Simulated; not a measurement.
# HF2Na, a composed functional: a self-consistent calculation at fixed positions

Program: an electronic-structure code (development build), plane waves with its own PAW datasets. The cell is strained, with displaced atoms. It was generated, and needn't be a real material.

## Input

Lengths are in Å, energies in eV and positions fractional. Keys for the starting density, mixing and convergence are left out.

```yaml
crystal:
  lattice:
    - [1.722853, 3.001298, 0.007343]
    - [-1.746331, 3.014853, 0.008429]
    - [0.006393, -1.993366, 4.570431]
  atoms:
    - { symbol: H, position: [0.498508, 0.502152, 0.502309] }
    - { symbol: F, position: [0.417892, 0.410188, 0.259301] }
    - { symbol: F, position: [0.567815, 0.585043, 0.754241] }
    - { symbol: Na, position: [0.007936, 0.989223, 0.000936] }
kpoints:
  mp_grid: { grid: [4, 4, 3], shift: [0, 0, 0] }
magnetization:
  spin_polarized: false
scf:
  occupations: { method: fermi_dirac }
hamiltonian:
  pseudopotentials: { kind: paw }
  xc:
    exchange: hjs_pbesol
    correlation: pbesol
    exx: { coeff: 0.306, omega: 0.216 }
basis:
  ecutwfc: 420
```

## Result

The hybrid ran on the mesh above. Its free energy and density were then corrected to a 6×6×4 mesh, by adding the change that a PBEsol run showed between the two meshes.

- Free energy: -3105.6394 eV per cell, -776.4099 eV per atom (its zero depends on the PAW datasets)
- Valence electrons: 24
- k-points at the start of the run: 26
- Spin: not polarised

Electrons near each atom are the smooth valence density's integral over a sphere (radii in Å: H 0.66, F 0.96, Na 1.40). The spheres may overlap, only waves up to 11 Å⁻¹ are summed, and the values aren't ionic charges.

| Atom | Electrons |
|---|---|
| H 1 | 0.92 |
| F 2 | 6.83 |
| F 3 | 6.82 |
| Na 4 | 8.38 |

Long-wave Fourier components of the smooth valence density, as its integral over the cell times exp(-iG·r), in electrons:

| h k l | d, Å | Re | Im |
|---|---|---|---|
| 0 0 1 | 4.576 | 6.79 | -0.02 |
| 0 1 0 | 2.947 | -3.20 | 0.32 |
| 1 1 -1 | 2.935 | -3.21 | -0.82 |
| 1 0 0 | 2.928 | -3.58 | -0.77 |
| 1 1 0 | 2.760 | 12.4 | 0.44 |
| 0 1 -1 | 2.758 | 12.5 | 0.81 |
| 1 0 -1 | 2.743 | 11.7 | 0.17 |
| 0 0 2 | 2.288 | -3.03 | 0.71 |
| 0 1 1 | 2.269 | 1.52 | 0.48 |
| 1 0 1 | 2.259 | 2.15 | -0.33 |
| 1 1 -2 | 2.256 | 1.69 | -0.47 |
| 1 1 1 | 2.033 | 12.0 | 0.18 |
| 0 1 -2 | 2.027 | 11.9 | 1.11 |
| 1 0 -2 | 2.022 | 12.2 | 0.71 |

This state isn't known to be the ground state.
